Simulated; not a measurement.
# K2CoO6W, LDA with spin-orbit coupling: a self-consistent calculation at fixed positions

Program: an electronic-structure code (development build), plane waves with its own PAW datasets. The cell is a known structure type with other elements put in, then strained and with its atoms displaced. It was generated, and needn't be a real material.

## Input

Lengths are in Å, energies in eV and positions fractional. Keys for the starting density, mixing and convergence are left out.

```yaml
crystal:
  lattice:
    - [0.087859, 4.053683, 4.217796]
    - [4.156584, 0.116828, 4.188826]
    - [4.280926, 4.149056, -0.007514]
  atoms:
    - { symbol: K, position: [0.286412, 0.209783, 0.260861] }
    - { symbol: K, position: [0.77297, 0.714555, 0.769602] }
    - { symbol: Co, position: [0.996015, 0.017183, 0.989699] }
    - { symbol: O, position: [0.758099, 0.280336, 0.26998] }
    - { symbol: O, position: [0.267446, 0.706847, 0.281707] }
    - { symbol: O, position: [0.263162, 0.693733, 0.754808] }
    - { symbol: O, position: [0.727598, 0.248414, 0.740923] }
    - { symbol: O, position: [0.254804, 0.269063, 0.736992] }
    - { symbol: O, position: [0.755604, 0.70564, 0.268044] }
    - { symbol: W, position: [0.482691, 0.51374, 0.488621] }
kpoints:
  mp_grid: { grid: [4, 4, 4], shift: [0.0, 0.0, 0.0] }
magnetization:
  noncollinear: true
  spin_orbit: true
scf:
  occupations: { method: gaussian, width: 0.058 }
hamiltonian:
  pseudopotentials: { kind: paw_fr }
  xc: lda
basis:
  ecutwfc: 420
```

## Result

- Free energy: -21537.9163 eV per cell, -2153.7916 eV per atom (its zero depends on the PAW datasets)
- Energy extrapolated to zero smearing: -21537.9012 eV per cell
- Valence electrons: 85
- k-points at the start of the run: 36
- Spin: spinor wavefunctions, with every site's spin moment under 0.01 μB

Electrons near each atom are the smooth valence density's integral over a sphere (radii in Å: K 1.40, Co 1.39, O 0.95, W 1.40). The spheres may overlap, only waves up to 11 Å⁻¹ are summed, and the values aren't ionic charges.

| Atom | Electrons |
|---|---|
| K 1 | 7.86 |
| K 2 | 7.88 |
| Co 3 | 15.99 |
| O 4 | 5.58 |
| O 5 | 5.77 |
| O 6 | 5.59 |
| O 7 | 5.52 |
| O 8 | 5.55 |
| O 9 | 5.53 |
| W 10 | 13.81 |

Long-wave Fourier components of the smooth valence density, as its integral over the cell times exp(-iG·r), in electrons:

| h k l | d, Å | Re | Im |
|---|---|---|---|
| 0 0 1 | 4.868 | 1.79 | 0.36 |
| 1 1 1 | 4.857 | -1.25 | -1.15 |
| 1 0 0 | 4.717 | 2.45 | -0.61 |
| 0 1 0 | 4.674 | -1.81 | -1.25 |
| 1 1 0 | 4.207 | 20.8 | -0.33 |
| 0 1 1 | 4.170 | 21.6 | -1.22 |
| 1 0 1 | 4.039 | 21.3 | 5.01 |
| 1 1 2 | 2.979 | 21.2 | 1.57 |
| 1 0 -1 | 2.975 | 20.4 | -0.32 |
| 1 2 1 | 2.949 | 21.7 | 1.28 |
| 2 1 1 | 2.922 | 19.7 | -2.65 |
| 0 1 -1 | 2.905 | 19.9 | -1.26 |
| 1 -1 0 | 2.829 | 19.1 | 0.35 |
| 0 1 2 | 2.551 | 6.81 | -0.36 |

A later search on this cell and these settings reached a state 110 meV per atom lower, so the state above isn't the ground state.
